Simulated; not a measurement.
# Co2Pr2Al, PBE: a self-consistent calculation at fixed positions

Program: an electronic-structure code (development build), plane waves with its own PAW datasets. The cell matches entry 8104101 of the Crystallography Open Database, at 1.034 times its volume per atom.

## Input

Lengths are in Å, energies in eV and positions fractional. Keys for the starting density, mixing and convergence are left out.

```yaml
crystal:
  lattice:
    - [0.0, 5.635636, 0.0]
    - [4.205946, 0.0, 0.0]
    - [2.102973, 2.817818, -4.419116]
  atoms:
    - { symbol: Co, position: [0.7307, 0.5, 0.0] }
    - { symbol: Co, position: [0.2693, 0.5, 0.0] }
    - { symbol: Pr, position: [0.29762, 0.79762, 0.40476] }
    - { symbol: Pr, position: [0.70238, 0.20238, 0.59524] }
    - { symbol: Al, position: [0.0, 0.0, 0.0] }
kpoints:
  mp_grid: { grid: [4, 5, 4], shift: [0.0, 0.0, 0.0] }
magnetization:
  spin_polarized: false
scf:
  occupations: { method: fermi_dirac }
  lower_state_search: "off"
hamiltonian:
  pseudopotentials: { kind: paw }
  xc: pbe
basis:
  ecutwfc: 420
```

## Result

- Free energy: -24659.4243 eV per cell, -4931.8849 eV per atom (its zero depends on the PAW datasets)
- Energy extrapolated to zero smearing: -24659.0167 eV per cell
- Valence electrons: 63
- k-points at the start of the run: 27
- Spin: not polarised

Electrons near each atom are the smooth valence density's integral over a sphere (radii in Å: Co 1.39, Pr 1.40, Al 1.40). The spheres may overlap, only waves up to 11 Å⁻¹ are summed, and the values aren't ionic charges.

| Atom | Electrons |
|---|---|
| Co 1 | 16.56 |
| Co 2 | 16.56 |
| Pr 3 | 10.45 |
| Pr 4 | 10.45 |
| Al 5 | 2.15 |

Long-wave Fourier components of the smooth valence density, as the integral over the cell of the density times exp(-iG·r), in electrons:

| h k l | d, Å | Re | Im |
|---|---|---|---|
| 1 0 0 | 4.752 | -7.30 | 0.00 |
| 1 0 1 | 4.752 | -7.30 | 0.00 |
| 0 0 1 | 4.419 | 16.9 | 0.00 |
| 0 1 0 | 3.798 | -22.5 | 0.00 |
| 0 1 1 | 3.798 | -22.5 | 0.00 |
| 1 1 1 | 3.371 | -8.98 | 0.00 |
| 1 -1 0 | 3.371 | -8.98 | 0.00 |
| 2 0 1 | 2.818 | -13.1 | 0.00 |
| 1 1 0 | 2.680 | 10.8 | 0.00 |
| 1 1 2 | 2.680 | 10.8 | 0.00 |
| 1 -1 1 | 2.680 | 10.8 | 0.00 |
| 1 -1 -1 | 2.680 | 10.8 | 0.00 |
| 1 0 2 | 2.611 | 4.35 | 0.00 |
| 1 0 -1 | 2.611 | 4.35 | 0.00 |

This state isn't known to be the ground state. Spin polarisation was switched off, and a magnetic state may lie much lower.
